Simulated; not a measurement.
# Br8Mo2, a composed functional: a self-consistent calculation at fixed positions

Program: an electronic-structure code (development build), plane waves with its own PAW datasets. The cell is a known structure type with other elements put in, at an estimated volume. It was generated, and needn't be a real material.

## Input

Lengths are in Å, energies in eV and positions fractional. Keys for the starting density, mixing and convergence are left out.

```yaml
crystal:
  lattice:
    - [0.0, 7.236562, 0.0]
    - [6.354289, -3.618281, 0.0]
    - [-0.586434, 3.618281, -6.5125]
  atoms:
    - { symbol: Br, position: [0.1871, 0.2105, 0.8363] }
    - { symbol: Br, position: [0.8129, 0.7895, 0.1637] }
    - { symbol: Br, position: [0.2871, 0.7597, 0.1855] }
    - { symbol: Br, position: [0.7129, 0.2403, 0.8145] }
    - { symbol: Br, position: [0.2792, 0.7443, 0.6983] }
    - { symbol: Br, position: [0.2332, 0.2557, 0.3017] }
    - { symbol: Br, position: [0.7208, 0.2557, 0.3017] }
    - { symbol: Br, position: [0.7668, 0.7443, 0.6983] }
    - { symbol: Mo, position: [0.27974, 0.0, 0.0] }
    - { symbol: Mo, position: [0.72026, 0.0, 0.0] }
kpoints:
  mp_grid: { grid: [3, 3, 3], shift: [0.0, 0.5, 0.0] }
magnetization:
  spin_polarized: false
scf:
  occupations: { method: fermi_dirac, width: 0.0434 }
  lower_state_search: "off"
hamiltonian:
  pseudopotentials: { kind: paw }
  xc: { exchange: slater, correlation: pbe }
basis:
  ecutwfc: 420
```

## Result

- Free energy: -30829.9206 eV per cell, -3082.9921 eV per atom (its zero depends on the PAW datasets)
- Energy extrapolated to zero smearing: -30829.8832 eV per cell
- Valence electrons: 84
- k-points at the start of the run: 10
- Spin: not polarised

Electrons near each atom are the smooth valence density's integral over a sphere (radii in Å: Br 1.40, Mo 1.40). The spheres may overlap, only waves up to 11 Å⁻¹ are summed, and the values aren't ionic charges.

| Atom | Electrons |
|---|---|
| Br 1 | 5.98 |
| Br 2 | 5.98 |
| Br 3 | 6.01 |
| Br 4 | 6.01 |
| Br 5 | 6.00 |
| Br 6 | 6.00 |
| Br 7 | 6.00 |
| Br 8 | 6.00 |
| Mo 9 | 12.46 |
| Mo 10 | 12.46 |

Long-wave Fourier components of the smooth valence density, as the integral over the cell of the density times exp(-iG·r), in electrons:

| h k l | d, Å | Re | Im |
|---|---|---|---|
| 0 0 1 | 6.513 | 27.1 | 0.00 |
| 0 1 0 | 6.329 | 26.5 | 0.00 |
| 1 0 0 | 5.760 | -3.48 | 0.00 |
| 1 -1 1 | 5.760 | -3.48 | 0.00 |
| 1 0 1 | 5.562 | -3.95 | 0.00 |
| 1 -1 0 | 5.562 | -3.95 | 0.00 |
| 0 1 -1 | 4.757 | 24.5 | 0.00 |
| 0 1 1 | 4.348 | 19.9 | 0.00 |
| 1 0 -1 | 3.648 | -1.58 | 0.00 |
| 1 -1 2 | 3.648 | -1.58 | 0.00 |
| 2 -1 1 | 3.618 | -16.4 | 0.00 |
| 1 1 0 | 3.583 | -2.29 | 0.00 |
| 1 -2 1 | 3.583 | -2.29 | 0.00 |
| 1 0 2 | 3.500 | -2.13 | 0.00 |

This state isn't known to be the ground state.
